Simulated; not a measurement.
# Sr4O8Co2In2, PBE: a self-consistent calculation at fixed positions

Program: an electronic-structure code (development build), plane waves with its own PAW datasets. The cell is a known structure type with other elements put in, then strained and with its atoms displaced. It was generated, and needn't be a real material.

## Input

Lengths are in Å, energies in eV and positions fractional. Keys for the starting density, mixing and convergence are left out.

```yaml
crystal:
  lattice:
    - [5.895124, -0.16513, -0.123983]
    - [-0.2236, 7.811218, 0.082684]
    - [-0.130456, 0.064558, 6.261641]
  atoms:
    - { symbol: Sr, position: [0.456696, 0.247732, 0.312352] }
    - { symbol: Sr, position: [0.997766, 0.753079, 0.674291] }
    - { symbol: O, position: [0.936622, 0.220619, 0.376262] }
    - { symbol: O, position: [0.43618, 0.72566, 0.606761] }
    - { symbol: O, position: [0.428535, 0.551493, 0.151049] }
    - { symbol: O, position: [0.948419, 0.058234, 0.858853] }
    - { symbol: O, position: [0.378859, 0.948191, 0.197074] }
    - { symbol: O, position: [0.858234, 0.451493, 0.803627] }
    - { symbol: Sr, position: [0.989097, 0.487123, 0.182543] }
    - { symbol: Sr, position: [0.505089, 0.003798, 0.814755] }
    - { symbol: Co, position: [0.00427, 0.009697, 0.189888] }
    - { symbol: Co, position: [0.495725, 0.494847, 0.80914] }
    - { symbol: O, position: [0.828068, 0.782419, 0.290514] }
    - { symbol: O, position: [0.341538, 0.276773, 0.714697] }
    - { symbol: In, position: [0.997901, 0.2464, 0.694704] }
    - { symbol: In, position: [0.50844, 0.741078, 0.322346] }
kpoints:
  mp_grid: { grid: [3, 3, 3], shift: [0.0, 0.0, 0.0] }
magnetization:
  spin_polarized: false
scf:
  occupations: { method: fermi_dirac }
  lower_state_search: "off"
hamiltonian:
  pseudopotentials: { kind: paw }
  xc: pbe
basis:
  ecutwfc: 420
```

## Result

- Free energy: -40164.8817 eV per cell, -2510.3051 eV per atom (its zero depends on the PAW datasets)
- Energy extrapolated to zero smearing: -40164.4734 eV per cell
- Valence electrons: 148
- k-points at the start of the run: 14
- Spin: not polarised

Electrons near each atom are the smooth valence density's integral over a sphere (radii in Å: Sr 1.40, O 0.95, Co 1.39, In 1.40). The spheres may overlap, only waves up to 11 Å⁻¹ are summed, and the values aren't ionic charges.

| Atom | Electrons |
|---|---|
| Sr 1 | 8.06 |
| Sr 2 | 8.02 |
| O 3 | 5.64 |
| O 4 | 5.71 |
| O 5 | 5.68 |
| O 6 | 5.75 |
| O 7 | 5.65 |
| O 8 | 5.64 |
| Sr 9 | 8.10 |
| Sr 10 | 8.08 |
| Co 11 | 16.30 |
| Co 12 | 16.32 |
| O 13 | 5.69 |
| O 14 | 5.67 |
| In 15 | 12.44 |
| In 16 | 12.70 |

Long-wave Fourier components of the smooth valence density, as its integral over the cell times exp(-iG·r), in electrons:

| h k l | d, Å | Re | Im |
|---|---|---|---|
| 0 1 0 | 7.801 | 0.16 | -2.54 |
| 0 0 1 | 6.257 | 2.06 | -0.47 |
| 1 0 0 | 5.884 | -0.45 | -1.27 |
| 0 1 1 | 4.927 | 14.9 | -22.3 |
| 0 1 -1 | 4.836 | -14.7 | 16.1 |
| 1 -1 0 | 4.829 | 25.5 | 16.0 |
| 1 1 0 | 4.576 | 18.4 | -19.1 |
| 1 0 -1 | 4.377 | 1.20 | 6.89 |
| 1 0 1 | 4.201 | 1.04 | -6.59 |
| 1 -1 -1 | 3.910 | 3.29 | -4.23 |
| 0 2 0 | 3.900 | 6.83 | -1.61 |
| 1 -1 1 | 3.742 | 7.46 | -7.74 |
| 1 1 -1 | 3.731 | 10.6 | 1.84 |
| 1 1 1 | 3.658 | 6.14 | 5.72 |

This state isn't known to be the ground state.
